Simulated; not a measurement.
# SnSe4Cu2Cr, PBE with spin-orbit coupling: a self-consistent calculation at fixed positions

Program: an electronic-structure code (development build), plane waves with its own PAW datasets. The cell is a known structure type with other elements put in, at an estimated volume. It was generated, and needn't be a real material.

## Input

Lengths are in Å, energies in eV and positions fractional. Keys for the starting density, mixing and convergence are left out.

```yaml
crystal:
  lattice:
    - [0.0, 5.747906, 0.0]
    - [5.747906, 0.0, 0.0]
    - [2.873953, 2.873953, -5.728403]
  atoms:
    - { symbol: Sn, position: [0.5, 0.5, 0.0] }
    - { symbol: Se, position: [0.6301, 0.6301, 0.2572] }
    - { symbol: Se, position: [0.3699, 0.8873, 0.7428] }
    - { symbol: Se, position: [0.1127, 0.1127, 0.2572] }
    - { symbol: Se, position: [0.8873, 0.3699, 0.7428] }
    - { symbol: Cu, position: [0.75, 0.25, 0.5], spin: 1, spin_axis: [-0.47675, -0.83017, 0.28902] }
    - { symbol: Cu, position: [0.25, 0.75, 0.5], spin: 1, spin_axis: [-0.47675, -0.83017, 0.28902] }
    - { symbol: Cr, position: [0.0, 0.0, 0.0], spin: 3, spin_axis: [-0.47675, -0.83017, 0.28902] }
kpoints:
  mp_grid: { grid: [4, 4, 3], shift: [0.0, 0.0, 0.5] }
magnetization:
  noncollinear: true
  spin_orbit: true
scf:
  occupations: { method: methfessel_paxton, width: 0.0818 }
hamiltonian:
  pseudopotentials: { kind: paw_fr }
  xc: pbe
basis:
  ecutwfc: 420
```

## Result

- Free energy: -44534.0550 eV per cell, -5566.7569 eV per atom (its zero depends on the PAW datasets)
- Energy extrapolated to zero smearing: -44534.0547 eV per cell
- Valence electrons: 130
- k-points at the start of the run: 48
- Spin: spinor wavefunctions
- Total spin moment of the cell: about (-1.0, -1.1, -3.6) μB

Electrons near each atom are the smooth valence density's integral over a sphere (radii in Å: Sn 1.40, Se 1.40, Cu 1.40, Cr 1.40). The spheres may overlap, only waves up to 11 Å⁻¹ are summed, and the values aren't ionic charges. The spin moments are the program's own, under a smooth weight round each atom that overlaps its neighbours', so an atom can show some of a neighbour's spin and they needn't add up to the total.

| Atom | Electrons | Spin moment (x, y, z), μB |
|---|---|---|
| Sn 1 | 12.30 | -0.01, -0.01, -0.05 |
| Se 2 | 15.13 | 0.00, 0.00, -0.01 |
| Se 3 | 15.13 | 0.00, 0.00, -0.01 |
| Se 4 | 15.13 | 0.00, 0.00, -0.01 |
| Se 5 | 15.13 | 0.00, 0.00, -0.01 |
| Cu 6 | 18.48 | 0.01, 0.01, 0.02 |
| Cu 7 | 18.48 | 0.01, 0.01, 0.02 |
| Cr 8 | 13.22 | -0.79, -0.87, -2.90 |

Long-wave Fourier components of the smooth valence density, as its integral over the cell times exp(-iG·r), in electrons:

| h k l | d, Å | Re | Im |
|---|---|---|---|
| 0 0 1 | 5.728 | -13.6 | 0.00 |
| 0 1 0 | 5.138 | 2.86 | 0.00 |
| 0 1 1 | 5.138 | 2.85 | 0.00 |
| 1 0 0 | 5.138 | 2.86 | 0.00 |
| 1 0 1 | 5.138 | 2.85 | 0.00 |
| 1 1 1 | 4.064 | -11.5 | 0.00 |
| 1 -1 0 | 4.064 | -11.5 | 0.00 |
| 1 1 0 | 3.315 | 49.1 | -46.1 |
| 1 1 2 | 3.315 | 49.1 | 46.1 |
| 1 -1 1 | 3.315 | 49.1 | -46.1 |
| 1 -1 -1 | 3.315 | 49.1 | 46.1 |
| 0 1 2 | 3.181 | -0.56 | 0.00 |
| 0 1 -1 | 3.181 | -0.56 | 0.00 |
| 1 0 2 | 3.181 | -0.56 | 0.00 |

This state isn't known to be the ground state.
